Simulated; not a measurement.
# O4S2Sc4, a composed functional: a self-consistent calculation at fixed positions

Program: an electronic-structure code (development build), plane waves with its own PAW datasets. The cell is strained, with displaced atoms. It was generated, and needn't be a real material.

## Input

Lengths are in Å, energies in eV and positions fractional. Keys for the starting density, mixing and convergence are left out.

```yaml
crystal:
  lattice:
    - [1.782317, 3.092514, 0.003304]
    - [-1.785852, 3.094555, 0.009734]
    - [-0.022872, 0.026776, 12.514085]
  atoms:
    - { symbol: O, position: [0.327937, 0.331784, 0.072204] }
    - { symbol: O, position: [0.647981, 0.678534, 0.56775] }
    - { symbol: O, position: [0.348596, 0.343305, 0.441791] }
    - { symbol: O, position: [0.641763, 0.666142, 0.940541] }
    - { symbol: S, position: [0.017495, 0.982188, 0.249583] }
    - { symbol: S, position: [0.005272, 0.984019, 0.751367] }
    - { symbol: Sc, position: [0.328088, 0.342605, 0.898622] }
    - { symbol: Sc, position: [0.670988, 0.655508, 0.387318] }
    - { symbol: Sc, position: [0.329311, 0.34306, 0.611738] }
    - { symbol: Sc, position: [0.665616, 0.665281, 0.110894] }
kpoints:
  mp_grid: { grid: [6, 6, 2], shift: [0.0, 0.0, 0.0] }
magnetization:
  spin_polarized: false
scf:
  occupations: { method: gaussian, width: 0.1582 }
  lower_state_search: "off"
hamiltonian:
  pseudopotentials: { kind: paw }
  xc: { exchange: pbe, correlation: lyp }
basis:
  ecutwfc: 420
```

## Result

- Free energy: -12646.8127 eV per cell, -1264.6813 eV per atom (its zero depends on the PAW datasets)
- Energy extrapolated to zero smearing: -12646.8127 eV per cell
- Valence electrons: 80
- k-points at the start of the run: 40
- Spin: not polarised

Electrons near each atom are the smooth valence density's integral over a sphere (radii in Å: O 0.95, S 1.32, Sc 1.40). The spheres may overlap, only waves up to 11 Å⁻¹ are summed, and the values aren't ionic charges.

| Atom | Electrons |
|---|---|
| O 1 | 5.76 |
| O 2 | 5.73 |
| O 3 | 5.73 |
| O 4 | 5.76 |
| S 5 | 5.52 |
| S 6 | 5.48 |
| Sc 7 | 9.79 |
| Sc 8 | 9.70 |
| Sc 9 | 9.81 |
| Sc 10 | 9.86 |

Long-wave Fourier components of the smooth valence density, as the integral over the cell of the density times exp(-iG·r), in electrons:

| h k l | d, Å | Re | Im |
|---|---|---|---|
| 0 0 1 | 12.514 | 0.45 | -0.63 |
| 0 0 2 | 6.257 | 12.8 | -1.30 |
| 0 0 3 | 4.171 | 0.91 | 0.59 |
| 0 0 4 | 3.128 | -18.9 | 1.27 |
| 1 1 0 | 3.094 | -14.6 | -0.01 |
| 0 1 0 | 3.092 | -17.7 | 1.05 |
| 1 0 0 | 3.089 | -17.5 | -1.09 |
| 1 1 1 | 3.006 | -8.36 | -0.26 |
| 0 1 1 | 3.006 | 7.32 | 0.15 |
| 1 1 -1 | 3.000 | 7.22 | -0.96 |
| 1 0 -1 | 3.000 | -7.73 | -0.48 |
| 1 0 1 | 2.999 | 7.97 | -0.46 |
| 0 1 -1 | 2.998 | -7.06 | -0.40 |
| 0 1 2 | 2.778 | -13.3 | -0.95 |

This state isn't known to be the ground state.
